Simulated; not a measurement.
# Co8B2Y2, r2SCAN: a self-consistent calculation at fixed positions

Program: an electronic-structure code (development build), plane waves with its own PAW datasets. The cell is a known structure type with other elements put in, then strained and with its atoms displaced. It was generated, and needn't be a real material.

## Input

Lengths are in Å, energies in eV and positions fractional. Keys for the starting density, mixing and convergence are left out.

```yaml
crystal:
  lattice:
    - [2.168632, 3.878334, -0.059171]
    - [-2.267646, 3.9355, 0.005734]
    - [-0.100177, -0.047619, 7.072288]
  atoms:
    - { symbol: Co, position: [0.254965, 0.360414, 0.000638] }
    - { symbol: Co, position: [0.64867, 0.698778, 0.99821] }
    - { symbol: B, position: [0.320813, 0.283587, 0.48621] }
    - { symbol: B, position: [0.695023, 0.651951, 0.496384] }
    - { symbol: "Y", position: [0.998118, 0.990309, 0.985603] }
    - { symbol: Co, position: [0.546844, 0.461419, 0.286754] }
    - { symbol: Co, position: [0.516349, 0.935829, 0.290378] }
    - { symbol: Co, position: [0.984927, 0.474467, 0.247804] }
    - { symbol: Co, position: [0.997979, 0.48284, 0.714511] }
    - { symbol: Co, position: [0.550833, 0.97335, 0.719745] }
    - { symbol: Co, position: [0.540883, 0.51808, 0.710444] }
    - { symbol: "Y", position: [0.956112, 0.992812, 0.493953] }
kpoints:
  mp_grid: { grid: [5, 5, 3], shift: [0.0, 0.5, 0.5] }
magnetization:
  spin_polarized: false
scf:
  occupations: { method: methfessel_paxton, width: 0.0127 }
  lower_state_search: "off"
hamiltonian:
  pseudopotentials: { kind: paw }
  xc: r2scan
basis:
  ecutwfc: 500
```

## Result

- Free energy: -49078.5795 eV per cell, -4089.8816 eV per atom (its zero depends on the PAW datasets)
- Energy extrapolated to zero smearing: -49078.5795 eV per cell
- Valence electrons: 164
- k-points at the start of the run: 38
- Spin: not polarised

Electrons near each atom are the smooth valence density's integral over a sphere (radii in Å: Co 1.39, B 1.15, Y 1.40). The spheres may overlap, only waves up to 11 Å⁻¹ are summed, and the values aren't ionic charges.

| Atom | Electrons |
|---|---|
| Co 1 | 17.58 |
| Co 2 | 17.68 |
| B 3 | 3.23 |
| B 4 | 3.84 |
| Y 5 | 9.42 |
| Co 6 | 18.07 |
| Co 7 | 18.28 |
| Co 8 | 18.41 |
| Co 9 | 18.39 |
| Co 10 | 18.08 |
| Co 11 | 18.09 |
| Y 12 | 9.60 |

Long-wave Fourier components of the smooth valence density, as its integral over the cell times exp(-iG·r), in electrons:

| h k l | d, Å | Re | Im |
|---|---|---|---|
| 0 0 1 | 7.069 | 8.79 | 0.09 |
| 1 1 0 | 3.906 | -35.8 | -13.1 |
| 0 1 0 | 3.900 | -30.0 | 5.34 |
| 1 0 0 | 3.814 | -23.2 | 14.3 |
| 0 0 2 | 3.535 | -31.3 | -2.89 |
| 0 1 1 | 3.442 | -11.0 | 3.08 |
| 1 1 -1 | 3.439 | -9.54 | 0.21 |
| 1 0 -1 | 3.402 | 3.65 | -7.63 |
| 1 1 1 | 3.398 | -16.3 | -2.09 |
| 0 1 -1 | 3.388 | -5.38 | 0.27 |
| 1 0 1 | 3.313 | 0.74 | -6.74 |
| 0 1 2 | 2.643 | 18.8 | 8.86 |
| 1 1 -2 | 2.639 | 14.0 | 4.50 |
| 1 0 -2 | 2.635 | 18.4 | -6.67 |

This state isn't known to be the ground state.
